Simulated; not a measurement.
# Au, PBE: a self-consistent calculation at fixed positions

Program: an electronic-structure code (development build), plane waves with its own PAW datasets. The cell is a known structure type with other elements put in, at an estimated volume. It was generated, and needn't be a real material.

## Input

Lengths are in Å, energies in eV and positions fractional. Keys for the starting density, mixing and convergence are left out.

```yaml
crystal:
  lattice:
    - [0.0, 2.073963, 2.073963]
    - [2.073963, 0.0, 2.073963]
    - [2.073963, 2.073963, 0.0]
  atoms:
    - { symbol: Au, position: [0.0, 0.0, 0.0] }
kpoints:
  mp_grid: { grid: [7, 7, 7], shift: [0.0, 0.0, 0.0] }
magnetization:
  spin_polarized: false
scf:
  occupations: { method: methfessel_paxton, width: 0.0208 }
  lower_state_search: "off"
hamiltonian:
  pseudopotentials: { kind: paw }
  xc: pbe
basis:
  ecutwfc: 420
```

## Result

- Free energy: -13149.3787 eV per cell, -13149.3787 eV per atom (its zero depends on the PAW datasets)
- Energy extrapolated to zero smearing: -13149.3786 eV per cell
- Valence electrons: 19
- k-points at the start of the run: 20
- Spin: not polarised

Electrons near each atom are the smooth valence density's integral over a sphere (radii in Å: Au 1.40). The spheres may overlap, only waves up to 11 Å⁻¹ are summed, and the values aren't ionic charges.

| Atom | Electrons |
|---|---|
| Au 1 | 17.81 |

Long-wave Fourier components of the smooth valence density, as its integral over the cell times exp(-iG·r), in electrons:

| h k l | d, Å | Re | Im |
|---|---|---|---|
| 0 0 1 | 2.395 | 9.19 | 0.00 |
| 0 1 0 | 2.395 | 9.19 | 0.00 |
| 1 0 0 | 2.395 | 9.19 | 0.00 |
| 1 1 1 | 2.395 | 9.19 | 0.00 |
| 0 1 1 | 2.074 | 7.50 | 0.00 |
| 1 0 1 | 2.074 | 7.50 | 0.00 |
| 1 1 0 | 2.074 | 7.50 | 0.00 |
| 0 1 -1 | 1.466 | 3.56 | 0.00 |
| 1 0 -1 | 1.466 | 3.56 | 0.00 |
| 1 1 2 | 1.466 | 3.56 | 0.00 |
| 1 2 1 | 1.466 | 3.56 | 0.00 |
| 1 -1 0 | 1.466 | 3.56 | 0.00 |
| 2 1 1 | 1.466 | 3.56 | 0.00 |
| 0 1 2 | 1.251 | 2.04 | 0.00 |

This state isn't known to be the ground state.
